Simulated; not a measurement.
# F6CrHgCd4Tl4Sb4, r2SCAN: a self-consistent calculation at fixed positions

Program: an electronic-structure code (development build), plane waves with its own PAW datasets. The cell is a stack of two films. It was generated, and needn't be a real material.

## Input

Lengths are in Å, energies in eV and positions fractional. Keys for the starting density, mixing and convergence are left out.

```yaml
crystal:
  lattice:
    - [8.047765, -0.003523, -0.078916]
    - [0.00219, -4.82987, -0.005827]
    - [-0.111965, 0.013301, 11.201809]
  atoms:
    - { symbol: F, position: [0.951384, 0.470588, 0.207631] }
    - { symbol: F, position: [0.091344, 0.930325, 0.130702] }
    - { symbol: F, position: [0.240517, 0.460709, 0.059385] }
    - { symbol: F, position: [0.401857, 0.772311, 0.199705] }
    - { symbol: F, position: [0.714502, 0.800342, 0.034704] }
    - { symbol: F, position: [0.574467, 0.272485, 0.106294] }
    - { symbol: Cr, position: [0.167549, 0.603498, 0.194732] }
    - { symbol: Hg, position: [0.68136, 0.611316, 0.195244] }
    - { symbol: Cd, position: [0.98829, 0.661385, 0.796457] }
    - { symbol: Cd, position: [0.480491, 0.169895, 0.661549] }
    - { symbol: Cd, position: [0.663603, 0.662637, 0.424521] }
    - { symbol: Cd, position: [0.169936, 0.161532, 0.297225] }
    - { symbol: Tl, position: [0.250115, 0.665268, 0.54058] }
    - { symbol: Tl, position: [0.753432, 0.174312, 0.916068] }
    - { symbol: Tl, position: [0.413456, 0.644204, 0.91083] }
    - { symbol: Tl, position: [0.905492, 0.171963, 0.547973] }
    - { symbol: Sb, position: [0.683829, 0.662288, 0.683995] }
    - { symbol: Sb, position: [0.186765, 0.150945, 0.770351] }
    - { symbol: Sb, position: [0.978577, 0.67069, 0.325517] }
    - { symbol: Sb, position: [0.476406, 0.159991, 0.394699] }
kpoints:
  mp_grid: { grid: [3, 4, 2], shift: [0.5, 0.5, 0.0] }
magnetization:
  spin_polarized: false
scf:
  occupations: { method: fermi_dirac }
  lower_state_search: "off"
hamiltonian:
  pseudopotentials: { kind: paw }
  xc: r2scan
basis:
  ecutwfc: 500
```

## Result

- Free energy: -126963.4980 eV per cell, -6348.1749 eV per atom (its zero depends on the PAW datasets)
- Energy extrapolated to zero smearing: -126963.3581 eV per cell
- Valence electrons: 268
- k-points at the start of the run: 12
- Spin: not polarised

Electrons near each atom are the smooth valence density's integral over a sphere (radii in Å: F 0.96, Cr 1.40, Hg 1.40, Cd 1.40, Tl 1.40, Sb 1.40). The spheres may overlap, only waves up to 11 Å⁻¹ are summed, and the values aren't ionic charges.

| Atom | Electrons |
|---|---|
| F 1 | 7.10 |
| F 2 | 6.76 |
| F 3 | 6.76 |
| F 4 | 6.70 |
| F 5 | 6.75 |
| F 6 | 6.70 |
| Cr 7 | 14.93 |
| Hg 8 | 18.78 |
| Cd 9 | 18.71 |
| Cd 10 | 18.79 |
| Cd 11 | 18.87 |
| Cd 12 | 18.95 |
| Tl 13 | 11.23 |
| Tl 14 | 11.20 |
| Tl 15 | 11.18 |
| Tl 16 | 11.24 |
| Sb 17 | 13.18 |
| Sb 18 | 13.14 |
| Sb 19 | 14.55 |
| Sb 20 | 13.12 |

Long-wave Fourier components of the smooth valence density, as its integral over the cell times exp(-iG·r), in electrons:

| h k l | d, Å | Re | Im |
|---|---|---|---|
| 0 0 1 | 11.200 | -13.5 | -24.4 |
| 1 0 0 | 8.047 | -2.90 | 1.70 |
| 1 0 -1 | 6.597 | 14.8 | 4.81 |
| 1 0 1 | 6.474 | 2.26 | -10.1 |
| 0 0 2 | 5.600 | -45.6 | -4.31 |
| 0 1 0 | 4.830 | -27.5 | 22.8 |
| 1 0 -2 | 4.640 | -27.5 | 6.53 |
| 1 0 2 | 4.554 | -29.5 | 33.9 |
| 0 1 -1 | 4.439 | -26.0 | -9.63 |
| 0 1 1 | 4.431 | 5.29 | 27.4 |
| 1 1 0 | 4.143 | -30.9 | -3.93 |
| 1 -1 0 | 4.140 | 17.6 | -27.6 |
| 2 0 0 | 4.023 | -3.26 | -40.0 |
| 1 1 -1 | 3.901 | 36.6 | 5.69 |

This state isn't known to be the ground state.
